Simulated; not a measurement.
# YRu2Si2, RPBE: a self-consistent calculation at fixed positions

Program: an electronic-structure code (development build), plane waves with its own PAW datasets. The cell is a known structure type with other elements put in, then strained and with its atoms displaced. It was generated, and needn't be a real material.

## Input

Lengths are in Å, energies in eV and positions fractional. Keys for the starting density, mixing and convergence are left out.

```yaml
crystal:
  lattice:
    - [-0.019543, 4.207543, 0.019963]
    - [4.142086, -0.019543, -0.063079]
    - [2.13518, 2.07061, -4.962977]
  atoms:
    - { symbol: "Y", position: [0.977702, 0.033322, 0.012185] }
    - { symbol: Ru, position: [0.72333, 0.261931, 0.528683] }
    - { symbol: Ru, position: [0.251271, 0.715387, 0.463206] }
    - { symbol: Si, position: [0.370844, 0.337504, 0.255456] }
    - { symbol: Si, position: [0.666073, 0.638075, 0.747198] }
kpoints:
  mp_grid: { grid: [5, 5, 4], shift: [0.5, 0.5, 0.5] }
magnetization:
  spin_polarized: false
scf:
  occupations: { method: fermi_dirac }
  lower_state_search: "off"
hamiltonian:
  pseudopotentials: { kind: paw }
  xc: rpbe
basis:
  ecutwfc: 420
```

## Result

- Free energy: -16908.7020 eV per cell, -3381.7404 eV per atom (its zero depends on the PAW datasets)
- Energy extrapolated to zero smearing: -16908.6572 eV per cell
- Valence electrons: 51
- k-points at the start of the run: 50
- Spin: not polarised

Electrons near each atom are the smooth valence density's integral over a sphere (radii in Å: Y 1.40, Ru 1.40, Si 1.40). The spheres may overlap, only waves up to 11 Å⁻¹ are summed, and the values aren't ionic charges.

| Atom | Electrons |
|---|---|
| Y 1 | 8.84 |
| Ru 2 | 15.40 |
| Ru 3 | 15.47 |
| Si 4 | 3.93 |
| Si 5 | 3.86 |

Long-wave Fourier components of the smooth valence density, as its integral over the cell times exp(-iG·r), in electrons:

| h k l | d, Å | Re | Im |
|---|---|---|---|
| 0 0 1 | 4.940 | -18.0 | -1.27 |
| 1 0 0 | 3.884 | 2.34 | 1.04 |
| 0 1 1 | 3.860 | 11.6 | -1.34 |
| 1 0 1 | 3.858 | 0.98 | 0.51 |
| 0 1 0 | 3.778 | 1.01 | -1.79 |
| 1 -1 0 | 2.965 | -11.8 | 1.18 |
| 1 1 1 | 2.938 | -11.0 | -4.11 |
| 0 1 2 | 2.616 | -3.87 | -2.59 |
| 1 0 -1 | 2.605 | 10.2 | 1.09 |
| 1 0 2 | 2.582 | 10.3 | 0.53 |
| 1 -1 -1 | 2.574 | 18.7 | 1.54 |
| 1 1 2 | 2.542 | 18.5 | 1.96 |
| 0 1 -1 | 2.540 | 4.17 | -0.53 |
| 1 -1 1 | 2.511 | 19.9 | 1.67 |

This state isn't known to be the ground state.
